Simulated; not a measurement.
# Zr2Sr2Sn2, PBEsol: a self-consistent calculation at fixed positions

Program: an electronic-structure code (development build), plane waves with its own PAW datasets. The cell is a known structure type with other elements put in, then strained and with its atoms displaced. It was generated, and needn't be a real material.

## Input

Lengths are in Å, energies in eV and positions fractional. Keys for the starting density, mixing and convergence are left out.

```yaml
crystal:
  lattice:
    - [4.658902, 0.002837, -0.007386]
    - [0.002837, 4.658389, 0.001957]
    - [-0.012294, 0.003258, 7.763096]
  atoms:
    - { symbol: Zr, position: [0.709704, 0.278021, 0.489822] }
    - { symbol: Zr, position: [0.269309, 0.789269, 0.534757] }
    - { symbol: Sr, position: [0.266394, 0.251313, 0.173018] }
    - { symbol: Sr, position: [0.781651, 0.761302, 0.815488] }
    - { symbol: Sn, position: [0.237996, 0.204469, 0.714593] }
    - { symbol: Sn, position: [0.749171, 0.745827, 0.290859] }
kpoints:
  mp_grid: { grid: [4, 4, 3], shift: [0.5, 0.5, 0.0] }
magnetization:
  spin_polarized: false
scf:
  occupations: { method: fermi_dirac }
  lower_state_search: "off"
hamiltonian:
  pseudopotentials: { kind: paw }
  xc: pbesol
basis:
  ecutwfc: 420
```

## Result

- Free energy: -27141.8333 eV per cell, -4523.6389 eV per atom (its zero depends on the PAW datasets)
- Energy extrapolated to zero smearing: -27141.7491 eV per cell
- Valence electrons: 72
- k-points at the start of the run: 24
- Spin: not polarised

Electrons near each atom are the smooth valence density's integral over a sphere (radii in Å: Zr 1.40, Sr 1.40, Sn 1.40). The spheres may overlap, only waves up to 11 Å⁻¹ are summed, and the values aren't ionic charges.

| Atom | Electrons |
|---|---|
| Zr 1 | 10.19 |
| Zr 2 | 10.32 |
| Sr 3 | 8.07 |
| Sr 4 | 8.14 |
| Sn 5 | 12.72 |
| Sn 6 | 12.53 |

Long-wave Fourier components of the smooth valence density, as its integral over the cell times exp(-iG·r), in electrons:

| h k l | d, Å | Re | Im |
|---|---|---|---|
| 0 0 1 | 7.763 | -19.7 | 2.01 |
| 1 0 0 | 4.659 | -1.85 | -0.29 |
| 0 1 0 | 4.658 | 3.88 | 0.33 |
| 1 0 -1 | 4.000 | -7.94 | -3.11 |
| 0 1 1 | 3.996 | 5.11 | 3.45 |
| 0 1 -1 | 3.993 | -6.99 | -4.55 |
| 1 0 1 | 3.989 | 13.9 | 1.67 |
| 0 0 2 | 3.881 | -10.7 | -2.19 |
| 1 1 0 | 3.296 | -14.6 | -3.38 |
| 1 -1 0 | 3.292 | 15.3 | -6.73 |
| 1 1 -1 | 3.036 | -14.0 | 1.83 |
| 1 -1 -1 | 3.034 | 9.67 | 4.17 |
| 1 1 1 | 3.032 | -9.09 | 4.39 |
| 1 -1 1 | 3.028 | 13.0 | 2.34 |

This state isn't known to be the ground state.
